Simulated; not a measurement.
# Sm2Sn4, r2SCAN: a self-consistent calculation at fixed positions

Program: an electronic-structure code (development build), plane waves with its own PAW datasets. The cell is a known structure type with other elements put in, at an estimated volume. It was generated, and needn't be a real material.

## Input

Lengths are in Å, energies in eV and positions fractional. Keys for the starting density, mixing and convergence are left out.

```yaml
crystal:
  lattice:
    - [4.476432, 0.0, 0.0]
    - [2.238216, -8.271914, 0.0]
    - [0.0, 0.0, -4.39439]
  atoms:
    - { symbol: Sm, position: [0.104, 0.792, 0.75] }
    - { symbol: Sm, position: [0.896, 0.208, 0.25] }
    - { symbol: Sn, position: [0.435, 0.13, 0.75] }
    - { symbol: Sn, position: [0.565, 0.87, 0.25] }
    - { symbol: Sn, position: [0.75, 0.5, 0.75] }
    - { symbol: Sn, position: [0.25, 0.5, 0.25] }
kpoints:
  mp_grid: { grid: [4, 2, 4], shift: [0.0, 0.0, 0.0] }
magnetization:
  spin_polarized: false
scf:
  occupations: { method: fermi_dirac }
  lower_state_search: standard
hamiltonian:
  pseudopotentials: { kind: paw }
  xc: r2scan
basis:
  ecutwfc: 500
```

## Result

- Free energy: -40664.3381 eV per cell, -6777.3897 eV per atom (its zero depends on the PAW datasets)
- Energy extrapolated to zero smearing: -40664.1727 eV per cell
- Valence electrons: 88
- k-points at the start of the run: 18
- Spin: not polarised

Electrons near each atom are the smooth valence density's integral over a sphere (radii in Å: Sm 1.40, Sn 1.40). The spheres may overlap, only waves up to 11 Å⁻¹ are summed, and the values aren't ionic charges.

| Atom | Electrons |
|---|---|
| Sm 1 | 13.71 |
| Sm 2 | 13.71 |
| Sn 3 | 12.30 |
| Sn 4 | 12.30 |
| Sn 5 | 12.25 |
| Sn 6 | 12.25 |

Long-wave Fourier components of the smooth valence density, as the integral over the cell of the density times exp(-iG·r), in electrons:

| h k l | d, Å | Re | Im |
|---|---|---|---|
| 0 1 0 | 8.272 | -0.54 | 0.00 |
| 1 0 0 | 4.321 | -1.09 | 0.00 |
| 1 1 0 | 4.321 | -1.11 | 0.00 |
| 0 2 0 | 4.136 | -0.20 | 0.00 |
| 0 1 1 | 3.881 | -6.13 | 0.00 |
| 0 1 -1 | 3.881 | 6.13 | 0.00 |
| 1 2 0 | 3.475 | -13.7 | 0.00 |
| 1 -1 0 | 3.475 | -13.7 | 0.00 |
| 1 0 1 | 3.081 | 0.66 | 0.00 |
| 1 0 -1 | 3.081 | -0.66 | 0.00 |
| 1 1 1 | 3.081 | -0.66 | 0.00 |
| 1 1 -1 | 3.081 | 0.66 | 0.00 |
| 0 2 1 | 3.012 | 7.73 | 0.00 |
| 0 2 -1 | 3.012 | -7.73 | 0.00 |

This state isn't known to be the ground state. Spin polarisation was switched off, and a magnetic state may lie much lower.
